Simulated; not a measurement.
# O7La4, a composed functional: a self-consistent calculation at fixed positions

Program: an electronic-structure code (development build), plane waves with its own PAW datasets. The cell is a crystal's, with a point defect. It was generated, and needn't be a real material.

## Input

Lengths are in Å, energies in eV and positions fractional. Keys for the starting density, mixing and convergence are left out.

```yaml
crystal:
  lattice:
    - [6.38255, -0.11757, -0.173381]
    - [-0.118973, 6.681565, -0.007325]
    - [-3.253884, 0.050661, 5.598944]
  atoms:
    - { symbol: O, position: [0.473817, 0.398286, 0.269409] }
    - { symbol: O, position: [0.536915, 0.61823, 0.756914] }
    - { symbol: O, position: [0.476344, 0.115487, 0.775049] }
    - { symbol: La, position: [0.261619, 0.127429, 0.990454] }
    - { symbol: La, position: [0.75797, 0.646954, 0.50984] }
    - { symbol: La, position: [0.769737, 0.877634, 0.999497] }
    - { symbol: La, position: [0.240227, 0.395922, 0.53385] }
    - { symbol: O, position: [0.028333, 0.173199, 0.165516] }
    - { symbol: O, position: [0.013619, 0.653326, 0.332695] }
    - { symbol: O, position: [0.971453, 0.847814, 0.820938] }
    - { symbol: O, position: [0.980192, 0.331518, 0.672593] }
kpoints:
  mp_grid: { grid: [4, 3, 3], shift: [0.0, 0.5, 0.5] }
magnetization:
  spin_polarized: false
scf:
  occupations: { method: fermi_dirac }
  lower_state_search: "off"
hamiltonian:
  pseudopotentials: { kind: paw }
  xc: { exchange: r2scan, correlation: pbe }
basis:
  ecutwfc: 500
```

## Result

- Free energy: -29046.8934 eV per cell, -2640.6267 eV per atom (its zero depends on the PAW datasets)
- Energy extrapolated to zero smearing: -29046.7100 eV per cell
- Valence electrons: 86
- k-points at the start of the run: 19
- Spin: not polarised

Electrons near each atom are the smooth valence density's integral over a sphere (radii in Å: O 0.95, La 1.40). The spheres may overlap, only waves up to 11 Å⁻¹ are summed, and the values aren't ionic charges.

| Atom | Electrons |
|---|---|
| O 1 | 5.58 |
| O 2 | 5.67 |
| O 3 | 5.63 |
| La 4 | 8.29 |
| La 5 | 8.30 |
| La 6 | 8.43 |
| La 7 | 8.39 |
| O 8 | 5.59 |
| O 9 | 5.67 |
| O 10 | 5.79 |
| O 11 | 5.64 |

Long-wave Fourier components of the smooth valence density, as its integral over the cell times exp(-iG·r), in electrons:

| h k l | d, Å | Re | Im |
|---|---|---|---|
| 0 1 0 | 6.678 | -4.79 | -2.87 |
| 1 0 -1 | 5.614 | 1.63 | 5.19 |
| 0 0 1 | 5.508 | 0.49 | 8.80 |
| 1 0 0 | 5.429 | 7.18 | -0.31 |
| 1 -1 -1 | 4.362 | 8.64 | -0.02 |
| 1 -1 0 | 4.282 | 24.1 | -3.12 |
| 0 1 -1 | 4.257 | 26.6 | -6.45 |
| 0 1 1 | 4.242 | 21.1 | 2.58 |
| 1 1 -1 | 4.235 | -0.89 | 4.78 |
| 1 1 0 | 4.147 | -15.9 | 3.99 |
| 0 2 0 | 3.339 | -6.35 | -4.95 |
| 1 0 -2 | 3.237 | 5.09 | 3.91 |
| 2 0 -1 | 3.188 | 2.40 | -1.57 |
| 1 0 1 | 3.131 | -3.41 | -4.51 |

This state isn't known to be the ground state.
